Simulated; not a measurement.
# Pt6B2Pr2, r2SCAN +U: a self-consistent calculation at fixed positions

Program: an electronic-structure code (development build), plane waves with its own PAW datasets. The cell is strained, with displaced atoms. It was generated, and needn't be a real material.

## Input

Lengths are in Å, energies in eV and positions fractional. Keys for the starting density, mixing and convergence are left out.

```yaml
crystal:
  lattice:
    - [8.147869, -0.020641, 0.023948]
    - [-0.01032, 4.090256, 0.001993]
    - [0.015169, 0.002525, 5.164462]
  atoms:
    - { symbol: Pt, position: [0.003023, 0.497844, 0.508984] }
    - { symbol: Pt, position: [0.501364, 0.508728, 0.503033] }
    - { symbol: Pt, position: [0.242789, 0.002542, 0.490518] }
    - { symbol: Pt, position: [0.746887, 0.009409, 0.504024] }
    - { symbol: B, position: [0.250276, 0.507457, 0.666771] }
    - { symbol: B, position: [0.74773, 0.503952, 0.664286] }
    - { symbol: Pr, position: [0.999855, 0.990275, 0.995009] }
    - { symbol: Pr, position: [0.505088, 0.006548, 0.99945] }
    - { symbol: Pt, position: [0.246455, 0.502299, 0.10971] }
    - { symbol: Pt, position: [0.756942, 0.498794, 0.108394] }
kpoints:
  mp_grid: { grid: [3, 5, 4], shift: [0.0, 0.5, 0.0] }
magnetization:
  spin_polarized: false
scf:
  occupations: { method: fermi_dirac }
hamiltonian:
  pseudopotentials: { kind: paw }
  xc: r2scan
  hubbard:
    projectors: all-electron-ortho-atomic
    sites: [{ species: Pr, l: f, u: 5.48, j: 0.47 }]
basis:
  ecutwfc: 500
```

## Result

- Free energy: -89435.0091 eV per cell, -8943.5009 eV per atom (its zero depends on the PAW datasets)
- Energy extrapolated to zero smearing: -89434.9822 eV per cell
- Valence electrons: 140
- k-points at the start of the run: 31
- Spin: not polarised

Electrons near each atom are the smooth valence density's integral over a sphere (radii in Å: Pt 1.40, B 1.15, Pr 1.40). The spheres may overlap, only waves up to 11 Å⁻¹ are summed, and the values aren't ionic charges.

| Atom | Electrons |
|---|---|
| Pt 1 | 17.12 |
| Pt 2 | 17.10 |
| Pt 3 | 17.09 |
| Pt 4 | 17.11 |
| B 5 | 2.89 |
| B 6 | 2.92 |
| Pr 7 | 10.39 |
| Pr 8 | 10.35 |
| Pt 9 | 17.15 |
| Pt 10 | 17.16 |

Eigenvalues of the Hubbard occupation matrices (for one spin):

- Pr 7 4f: 0.01 0.01 0.01 0.01 0.02 0.02 0.99
- Pr 8 4f: 0.01 0.01 0.01 0.01 0.02 0.02 0.99

Long-wave Fourier components of the smooth valence density, as its integral over the cell times exp(-iG·r), in electrons:

| h k l | d, Å | Re | Im |
|---|---|---|---|
| 1 0 0 | 8.148 | 1.50 | 0.20 |
| 0 0 1 | 5.164 | -20.3 | -14.1 |
| 1 0 1 | 4.374 | -0.85 | 0.53 |
| 1 0 -1 | 4.350 | 1.68 | 0.32 |
| 0 1 0 | 4.090 | -15.3 | -0.06 |
| 2 0 0 | 4.074 | -15.2 | -2.47 |
| 1 -1 0 | 3.663 | -1.36 | 0.49 |
| 1 1 0 | 3.648 | 0.38 | 0.22 |
| 0 1 1 | 3.208 | -4.57 | 11.4 |
| 2 0 1 | 3.208 | -4.20 | 15.6 |
| 0 1 -1 | 3.205 | -4.47 | -10.4 |
| 2 0 -1 | 3.189 | -4.85 | -11.2 |
| 1 -1 1 | 2.990 | -1.44 | -0.99 |
| 1 -1 -1 | 2.985 | 0.32 | -1.55 |

This state isn't known to be the ground state.
